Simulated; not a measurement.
# PdLu, a composed functional: a self-consistent calculation at fixed positions

Program: an electronic-structure code (development build), plane waves with its own PAW datasets. The system is an isolated atom, molecule or cluster in a periodic box.

## Input

Lengths are in Å, energies in eV and positions fractional. Keys for the starting density, mixing and convergence are left out.

```yaml
crystal:
  lattice:
    - [9.903435, 0.0, 0.0]
    - [0.0, 14.210933, 0.0]
    - [0.0, 0.0, 12.530342]
  atoms:
    - { symbol: Pd, position: [0.150123, 0.891627, 0.943457] }
    - { symbol: Lu, position: [0.010244, 0.727611, 0.788982] }
kpoints:
  mp_grid: { grid: [1, 1, 1], shift: [0.0, 0.0, 0.0] }
magnetization:
  spin_polarized: false
scf:
  occupations: { method: fermi_dirac }
  lower_state_search: "off"
hamiltonian:
  pseudopotentials: { kind: paw }
  xc: { exchange: r2scan, correlation: pbesol }
basis:
  ecutwfc: 500
```

## Result

- Free energy: -21742.1764 eV per cell, -10871.0882 eV per atom (its zero depends on the PAW datasets)
- Energy extrapolated to zero smearing: -21742.1011 eV per cell
- Valence electrons: 43
- k-points at the start of the run: 1
- Spin: not polarised

Electrons near each atom are the smooth valence density's integral over a sphere (radii in Å: Pd 1.40, Lu 1.40). The spheres may overlap, only waves up to 11 Å⁻¹ are summed, and the values aren't ionic charges.

| Atom | Electrons |
|---|---|
| Pd 1 | 17.01 |
| Lu 2 | 22.51 |

Long-wave Fourier components of the smooth valence density, as its integral over the cell times exp(-iG·r), in electrons:

| h k l | d, Å | Re | Im |
|---|---|---|---|
| 0 1 0 | 14.211 | 10.5 | 35.2 |
| 0 0 1 | 12.530 | 22.5 | 29.5 |
| 1 0 0 | 9.903 | 33.8 | -15.6 |
| 0 1 1 | 9.399 | -14.6 | 17.5 |
| 0 1 -1 | 9.399 | 38.2 | 14.4 |
| 1 1 0 | 8.125 | 14.8 | 18.7 |
| 1 -1 0 | 8.125 | -5.63 | -39.6 |
| 1 0 1 | 7.770 | 21.2 | 12.5 |
| 1 0 -1 | 7.770 | 8.67 | -38.9 |
| 0 2 0 | 7.106 | -18.4 | 10.2 |
| 1 1 1 | 6.817 | -5.58 | 5.52 |
| 1 1 -1 | 6.817 | 34.9 | -2.49 |
| 1 -1 1 | 6.817 | 25.2 | -25.6 |
| 1 -1 -1 | 6.817 | -29.1 | -16.1 |

This state isn't known to be the ground state.
